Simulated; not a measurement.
# RbCdN3O6, a composed functional: a self-consistent calculation at fixed positions

Program: an electronic-structure code (development build), plane waves with its own PAW datasets. The cell is disordered. It was generated, and needn't be a real material.

## Input

Lengths are in Å, energies in eV and positions fractional. Keys for the starting density, mixing and convergence are left out.

```yaml
crystal:
  lattice:
    - [4.82202, 0.354946, -0.391136]
    - [1.721703, 5.61416, -0.402101]
    - [-0.340965, 0.29116, 6.315707]
  atoms:
    - { symbol: Rb, position: [0.057226, 0.522177, 0.00953] }
    - { symbol: Cd, position: [0.339059, 0.906313, 0.735996] }
    - { symbol: "N", position: [0.208973, 0.192482, 0.412309] }
    - { symbol: "N", position: [0.942752, 0.061736, 0.130028] }
    - { symbol: "N", position: [0.521282, 0.841352, 0.252848] }
    - { symbol: O, position: [0.916817, 0.512536, 0.522152] }
    - { symbol: O, position: [0.572869, 0.248163, 0.559466] }
    - { symbol: O, position: [0.643652, 0.165364, 0.866666] }
    - { symbol: O, position: [0.821873, 0.901489, 0.622883] }
    - { symbol: O, position: [0.726068, 0.343099, 0.309724] }
    - { symbol: O, position: [0.399963, 0.600989, 0.434678] }
kpoints:
  mp_grid: { grid: [4, 4, 3], shift: [0.5, 0.0, 0.0] }
magnetization:
  spin_polarized: false
scf:
  occupations: { method: fermi_dirac, width: 0.1389 }
  lower_state_search: "off"
hamiltonian:
  pseudopotentials: { kind: paw }
  xc: { exchange: r2scan, correlation: pbe }
basis:
  ecutwfc: 500
```

## Result

- Free energy: -16072.3098 eV per cell, -1461.1191 eV per atom (its zero depends on the PAW datasets)
- Energy extrapolated to zero smearing: -16072.0245 eV per cell
- Valence electrons: 80
- k-points at the start of the run: 24
- Spin: not polarised

Electrons near each atom are the smooth valence density's integral over a sphere (radii in Å: Rb 1.40, Cd 1.40, N 1.02, O 0.95). The spheres may overlap, only waves up to 11 Å⁻¹ are summed, and the values aren't ionic charges.

| Atom | Electrons |
|---|---|
| Rb 1 | 7.47 |
| Cd 2 | 18.31 |
| N 3 | 4.13 |
| N 4 | 4.13 |
| N 5 | 4.06 |
| O 6 | 5.20 |
| O 7 | 5.17 |
| O 8 | 5.29 |
| O 9 | 5.27 |
| O 10 | 5.20 |
| O 11 | 5.25 |

Long-wave Fourier components of the smooth valence density, as its integral over the cell times exp(-iG·r), in electrons:

| h k l | d, Å | Re | Im |
|---|---|---|---|
| 0 0 1 | 6.277 | -13.4 | 10.6 |
| 0 1 0 | 5.477 | 10.1 | 0.71 |
| 1 0 0 | 4.479 | -8.09 | -2.17 |
| 1 1 0 | 4.324 | 1.66 | -8.49 |
| 0 1 1 | 4.144 | -5.16 | 16.2 |
| 0 1 -1 | 4.110 | 10.9 | -16.3 |
| 1 0 -1 | 3.882 | -0.95 | 6.43 |
| 1 1 -1 | 3.767 | -2.74 | 7.19 |
| 1 0 1 | 3.448 | 14.9 | -7.58 |
| 1 1 1 | 3.386 | 0.15 | 0.82 |
| 0 0 2 | 3.139 | -4.31 | -1.32 |
| 1 -1 0 | 2.976 | -19.8 | -3.42 |
| 1 2 0 | 2.842 | 13.6 | -11.6 |
| 1 -1 -1 | 2.785 | -12.9 | 16.6 |

This state isn't known to be the ground state.
